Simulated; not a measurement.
# SH3, r2SCAN: a self-consistent calculation at fixed positions

Program: an electronic-structure code (development build), plane waves with its own PAW datasets. The system is an isolated atom, molecule or cluster in a periodic box.

## Input

Lengths are in Å, energies in eV and positions fractional. Keys for the starting density, mixing and convergence are left out.

```yaml
crystal:
  lattice:
    - [11.768351, 0.0, 0.0]
    - [0.0, 11.768351, 0.0]
    - [0.0, 0.0, 11.768351]
  atoms:
    - { symbol: S, position: [0.5, 0.5, 0.5] }
    - { symbol: H, position: [0.615040394, 0.5, 0.5] }
    - { symbol: H, position: [0.442479803, 0.599627904, 0.5] }
    - { symbol: H, position: [0.442479803, 0.400372096, 0.5] }
kpoints:
  mp_grid: { grid: [1, 1, 1], shift: [0.0, 0.0, 0.0] }
magnetization:
  spin_polarized: false
scf:
  occupations: { method: fermi_dirac, width: 0.0101 }
  lower_state_search: "off"
hamiltonian:
  pseudopotentials: { kind: paw }
  xc: r2scan
basis:
  ecutwfc: 500
```

## Result

- Free energy: -949.7629 eV per cell, -237.4407 eV per atom (its zero depends on the PAW datasets)
- Energy extrapolated to zero smearing: -949.7559 eV per cell
- Valence electrons: 9
- k-points at the start of the run: 1
- Spin: not polarised

Electrons near each atom are the smooth valence density's integral over a sphere (radii in Å: S 1.32, H 0.66). The spheres may overlap, only waves up to 11 Å⁻¹ are summed, and the values aren't ionic charges.

| Atom | Electrons |
|---|---|
| S 1 | 5.85 |
| H 2 | 0.74 |
| H 3 | 0.74 |
| H 4 | 0.74 |

Long-wave Fourier components of the smooth valence density, as its integral over the cell times exp(-iG·r), in electrons:

| h k l | d, Å | Re | Im |
|---|---|---|---|
| 0 0 1 | 11.768 | -8.51 | 0.00 |
| 0 1 0 | 11.768 | -8.14 | 0.00 |
| 1 0 0 | 11.768 | -8.14 | -0.05 |
| 0 1 1 | 8.322 | 7.71 | 0.00 |
| 0 1 -1 | 8.322 | 7.71 | 0.00 |
| 1 0 1 | 8.322 | 7.71 | 0.05 |
| 1 0 -1 | 8.322 | 7.71 | 0.05 |
| 1 1 0 | 8.322 | 7.40 | -0.09 |
| 1 -1 0 | 8.322 | 7.40 | -0.09 |
| 1 1 1 | 6.795 | -7.01 | 0.09 |
| 1 1 -1 | 6.795 | -7.01 | 0.09 |
| 1 -1 1 | 6.795 | -7.01 | 0.09 |
| 1 -1 -1 | 6.795 | -7.01 | 0.09 |
| 0 0 2 | 5.884 | 7.24 | 0.00 |

This state isn't known to be the ground state.
